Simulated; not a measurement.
# BaGaHSn, a composed functional: a self-consistent calculation at fixed positions

Program: an electronic-structure code (development build), plane waves with its own PAW datasets. The cell matches entry 4124016 of the Crystallography Open Database, at 1.023 times its volume per atom.

## Input

Lengths are in Å, energies in eV and positions fractional. Keys for the starting density, mixing and convergence are left out.

```yaml
crystal:
  lattice:
    - [4.594351, 0.0, 0.0]
    - [-2.297175, 3.978825, 0.0]
    - [0.0, 0.0, 5.339081]
  atoms:
    - { symbol: Ba, position: [0.0, 0.0, 0.0] }
    - { symbol: Ga, position: [0.6667, 0.3333, 0.5509] }
    - { symbol: H, position: [0.6667, 0.3333, 0.8737] }
    - { symbol: Sn, position: [0.3333, 0.6667, 0.4424] }
kpoints:
  mp_grid: { grid: [3, 3, 2], shift: [0, 0, 0] }
magnetization:
  spin_polarized: false
scf:
  occupations: { method: fermi_dirac }
hamiltonian:
  pseudopotentials: { kind: paw }
  xc:
    exchange: pbe
    correlation: pbe
    exx: { coeff: 0.446, omega: 0.2 }
basis:
  ecutwfc: 420
```

## Result

The hybrid ran on the mesh above. Its free energy and density were then corrected to a 5×5×4 mesh, by adding the change that a PBE run showed between the two meshes.

- Free energy: -15792.0624 eV per cell, -3948.0156 eV per atom (its zero depends on the PAW datasets)
- Valence electrons: 38
- k-points at the start of the run: 8
- Spin: not polarised

Electrons near each atom are the smooth valence density's integral over a sphere (radii in Å: Ba 1.40, Ga 1.40, H 0.66, Sn 1.40). The spheres may overlap, only waves up to 11 Å⁻¹ are summed, and the values aren't ionic charges.

| Atom | Electrons |
|---|---|
| Ba 1 | 7.34 |
| Ga 2 | 12.04 |
| H 3 | 0.67 |
| Sn 4 | 12.38 |

Long-wave Fourier components of the smooth valence density, as its integral over the cell times exp(-iG·r), in electrons:

| h k l | d, Å | Re | Im |
|---|---|---|---|
| 0 0 1 | 5.339 | -14.2 | 0.11 |
| 1 0 0 | 3.979 | -5.57 | 0.91 |
| 0 1 0 | 3.979 | -5.57 | -0.91 |
| 1 -1 0 | 3.979 | -5.59 | -0.92 |
| 0 1 1 | 3.190 | 17.7 | 0.09 |
| 0 1 -1 | 3.190 | 6.26 | 0.48 |
| 1 0 1 | 3.190 | 6.26 | -0.48 |
| 1 0 -1 | 3.190 | 17.7 | -0.09 |
| 1 -1 1 | 3.190 | 17.7 | 0.09 |
| 1 -1 -1 | 3.190 | 6.26 | 0.48 |
| 0 0 2 | 2.670 | 14.9 | 0.40 |
| 1 1 0 | 2.297 | 16.1 | 0.00 |
| 1 -2 0 | 2.297 | 16.1 | 0.00 |
| 2 -1 0 | 2.297 | 16.1 | 0.00 |

This state isn't known to be the ground state.
